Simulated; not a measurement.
# Al4I2La4, PBE: a self-consistent calculation at fixed positions

Program: an electronic-structure code (development build), plane waves with its own PAW datasets. The cell matches entry 1535086 of the Crystallography Open Database, at 0.995 times its volume per atom.

## Input

Lengths are in Å, energies in eV and positions fractional. Keys for the starting density, mixing and convergence are left out.

```yaml
crystal:
  lattice:
    - [4.364345, 0.0, 0.0]
    - [-2.182173, 3.779634, 0.0]
    - [0.0, 0.0, 17.574981]
  atoms:
    - { symbol: Al, position: [0.6667, 0.3333, 0.006] }
    - { symbol: Al, position: [0.3334, 0.6667, 0.506] }
    - { symbol: Al, position: [0.6667, 0.3333, 0.494] }
    - { symbol: Al, position: [0.3333, 0.6666, 0.994] }
    - { symbol: I, position: [0.3333, 0.6667, 0.25] }
    - { symbol: I, position: [0.6666, 0.3333, 0.75] }
    - { symbol: La, position: [0.0, 0.0, 0.11982] }
    - { symbol: La, position: [0.0, 0.0, 0.61982] }
    - { symbol: La, position: [0.0, 0.0, 0.38018] }
    - { symbol: La, position: [0.0, 0.0, 0.88018] }
kpoints:
  mp_grid: { grid: [5, 5, 1], shift: [0.0, 0.0, 0.5] }
magnetization:
  spin_polarized: false
scf:
  occupations: { method: fermi_dirac }
  lower_state_search: "off"
hamiltonian:
  pseudopotentials: { kind: paw }
  xc: pbe
basis:
  ecutwfc: 420
```

## Result

- Free energy: -42184.2297 eV per cell, -4218.4230 eV per atom (its zero depends on the PAW datasets)
- Energy extrapolated to zero smearing: -42184.1258 eV per cell
- Valence electrons: 90
- k-points at the start of the run: 13
- Spin: not polarised

Electrons near each atom are the smooth valence density's integral over a sphere (radii in Å: Al 1.40, I 1.40, La 1.40). The spheres may overlap, only waves up to 11 Å⁻¹ are summed, and the values aren't ionic charges.

| Atom | Electrons |
|---|---|
| Al 1 | 2.26 |
| Al 2 | 2.26 |
| Al 3 | 2.26 |
| Al 4 | 2.26 |
| I 5 | 15.14 |
| I 6 | 15.14 |
| La 7 | 8.21 |
| La 8 | 8.21 |
| La 9 | 8.21 |
| La 10 | 8.21 |

Long-wave Fourier components of the smooth valence density, as its integral over the cell times exp(-iG·r), in electrons:

| h k l | d, Å | Re | Im |
|---|---|---|---|
| 0 0 2 | 8.787 | -18.8 | 0.00 |
| 0 0 4 | 4.394 | 5.74 | 0.00 |
| 0 1 0 | 3.780 | 7.90 | 0.00 |
| 1 -1 0 | 3.780 | 7.90 | 0.00 |
| 1 0 0 | 3.780 | 7.90 | 0.00 |
| 0 1 1 | 3.695 | 20.3 | 0.00 |
| 0 1 -1 | 3.695 | -20.3 | 0.00 |
| 1 -1 1 | 3.695 | 20.3 | 0.01 |
| 1 -1 -1 | 3.695 | -20.3 | -0.01 |
| 1 0 1 | 3.695 | -20.3 | -0.01 |
| 1 0 -1 | 3.695 | 20.3 | 0.01 |
| 0 1 2 | 3.472 | 10.9 | 0.00 |
| 0 1 -2 | 3.472 | 10.9 | 0.00 |
| 1 -1 2 | 3.472 | 10.9 | 0.00 |

This state isn't known to be the ground state.
